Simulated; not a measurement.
# KErOs2, a composed functional: a self-consistent calculation at fixed positions

Program: an electronic-structure code (development build), plane waves with its own PAW datasets. The cell is a known structure type with other elements put in, at an estimated volume. It was generated, and needn't be a real material.

## Input

Lengths are in Å, energies in eV and positions fractional. Keys for the starting density, mixing and convergence are left out.

```yaml
crystal:
  lattice:
    - [1.91723817, 3.32075, 0.0]
    - [-1.91723817, 3.32075, 0.0]
    - [-1.91723817, 1.10691265, 6.2674803]
  atoms:
    - { symbol: K, position: [0.5, 0.0, 0.5] }
    - { symbol: Er, position: [0.0, 0.0, 0.0] }
    - { symbol: Os, position: [0.264, 0.472, 0.792] }
    - { symbol: Os, position: [0.736, 0.528, 0.208] }
kpoints:
  mp_grid: { grid: [6, 6, 3], shift: [0.0, 0.5, 0.5] }
magnetization:
  spin_polarized: false
scf:
  occupations: { method: fermi_dirac }
  lower_state_search: "off"
hamiltonian:
  pseudopotentials: { kind: paw }
  xc: { exchange: { rpw86: 0.51, rpbe: 0.49 }, correlation: pbe }
basis:
  ecutwfc: 420
```

## Result

- Free energy: -36525.6460 eV per cell, -9131.4115 eV per atom (its zero depends on the PAW datasets)
- Energy extrapolated to zero smearing: -36525.4229 eV per cell
- Valence electrons: 63
- k-points at the start of the run: 33
- Spin: not polarised

Electrons near each atom are the smooth valence density's integral over a sphere (radii in Å: K 1.40, Er 1.40, Os 1.40). The spheres may overlap, only waves up to 11 Å⁻¹ are summed, and the values aren't ionic charges.

| Atom | Electrons |
|---|---|
| K 1 | 8.19 |
| Er 2 | 20.85 |
| Os 3 | 14.86 |
| Os 4 | 14.86 |

Long-wave Fourier components of the smooth valence density, as its integral over the cell times exp(-iG·r), in electrons:

| h k l | d, Å | Re | Im |
|---|---|---|---|
| 0 0 1 | 6.268 | 19.3 | 0.00 |
| 0 1 1 | 3.270 | 8.17 | 0.00 |
| 1 0 0 | 3.270 | 8.17 | 0.00 |
| 1 1 0 | 3.270 | 8.17 | 0.00 |
| 0 0 2 | 3.134 | 3.80 | 0.00 |
| 0 1 0 | 3.131 | 1.49 | 0.00 |
| 1 0 -1 | 3.131 | 1.50 | 0.00 |
| 1 1 1 | 3.131 | 1.50 | 0.00 |
| 1 0 1 | 2.712 | 33.3 | 0.00 |
| 1 1 -1 | 2.712 | 33.3 | 0.00 |
| 0 1 2 | 2.712 | 33.3 | 0.00 |
| 0 1 -1 | 2.489 | 2.14 | 0.00 |
| 1 0 -2 | 2.489 | 2.14 | 0.00 |
| 1 1 2 | 2.489 | 2.14 | 0.00 |

This state isn't known to be the ground state.
